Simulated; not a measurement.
# RbNbF3, a composed functional: a self-consistent calculation at fixed positions

Program: an electronic-structure code (development build), plane waves with its own PAW datasets. The cell is a known structure type with other elements put in, at an estimated volume. It was generated, and needn't be a real material.

## Input

Lengths are in Å, energies in eV and positions fractional. Keys for the starting density, mixing and convergence are left out.

```yaml
crystal:
  lattice:
    - [4.143207, 0.0, 0.0]
    - [0.0, 4.143207, 0.0]
    - [0.0, 0.0, 4.459946]
  atoms:
    - { symbol: Rb, position: [0.0, 0.0, 0.0] }
    - { symbol: Nb, position: [0.5, 0.5, 0.5251], spin: 1.0 }
    - { symbol: F, position: [0.5, 0.5, 0.9509] }
    - { symbol: F, position: [0.5, 0.0, 0.4742] }
    - { symbol: F, position: [0.0, 0.5, 0.4742] }
kpoints:
  mp_grid: { grid: [3, 3, 2], shift: [0, 0, 0] }
magnetization:
  spin_polarized: true
scf:
  occupations: { method: fermi_dirac }
hamiltonian:
  pseudopotentials: { kind: paw }
  xc:
    exchange: pbe
    correlation: pbe
    exx: { coeff: 0.196, omega: 0.323 }
basis:
  ecutwfc: 420
```

## Result

The hybrid ran on the mesh above. Its free energy and density were then corrected to a 4×4×4 mesh, by adding the change that a PBE run showed between the two meshes.

- Free energy: -10249.9149 eV per cell, -2049.9830 eV per atom (its zero depends on the PAW datasets)
- Valence electrons: 43
- k-points at the start of the run: 6
- Spin: collinear
- Total spin moment of the cell: about 3.1 μB

Electrons near each atom are the smooth valence density's integral over a sphere (radii in Å: Rb 1.40, Nb 1.40, F 0.96). The spheres may overlap, only waves up to 11 Å⁻¹ are summed, and the values aren't ionic charges. The spin moments are the program's own, from other spheres that don't overlap.

| Atom | Electrons | Spin moment, μB |
|---|---|---|
| Rb 1 | 7.49 | 0.02 |
| Nb 2 | 11.91 | 1.14 |
| F 3 | 6.83 | 0.08 |
| F 4 | 6.81 | 0.08 |
| F 5 | 6.81 | 0.08 |

Long-wave Fourier components of the smooth valence density, as its integral over the cell times exp(-iG·r), in electrons:

| h k l | d, Å | Re | Im |
|---|---|---|---|
| 0 0 1 | 4.460 | -9.74 | 1.36 |
| 0 1 0 | 4.143 | -9.50 | 0.00 |
| 1 0 0 | 4.143 | -9.50 | 0.00 |
| 0 1 1 | 3.035 | 5.86 | -2.80 |
| 0 1 -1 | 3.035 | 5.86 | 2.80 |
| 1 0 1 | 3.035 | 5.86 | -2.80 |
| 1 0 -1 | 3.035 | 5.86 | 2.80 |
| 1 1 0 | 2.930 | 5.34 | 0.00 |
| 1 -1 0 | 2.930 | 5.34 | 0.00 |
| 1 1 1 | 2.449 | 11.9 | 3.92 |
| 1 1 -1 | 2.449 | 11.9 | -3.92 |
| 1 -1 1 | 2.449 | 11.9 | 3.92 |
| 1 -1 -1 | 2.449 | 11.9 | -3.92 |
| 0 0 2 | 2.230 | 19.0 | 4.04 |

This state isn't known to be the ground state.
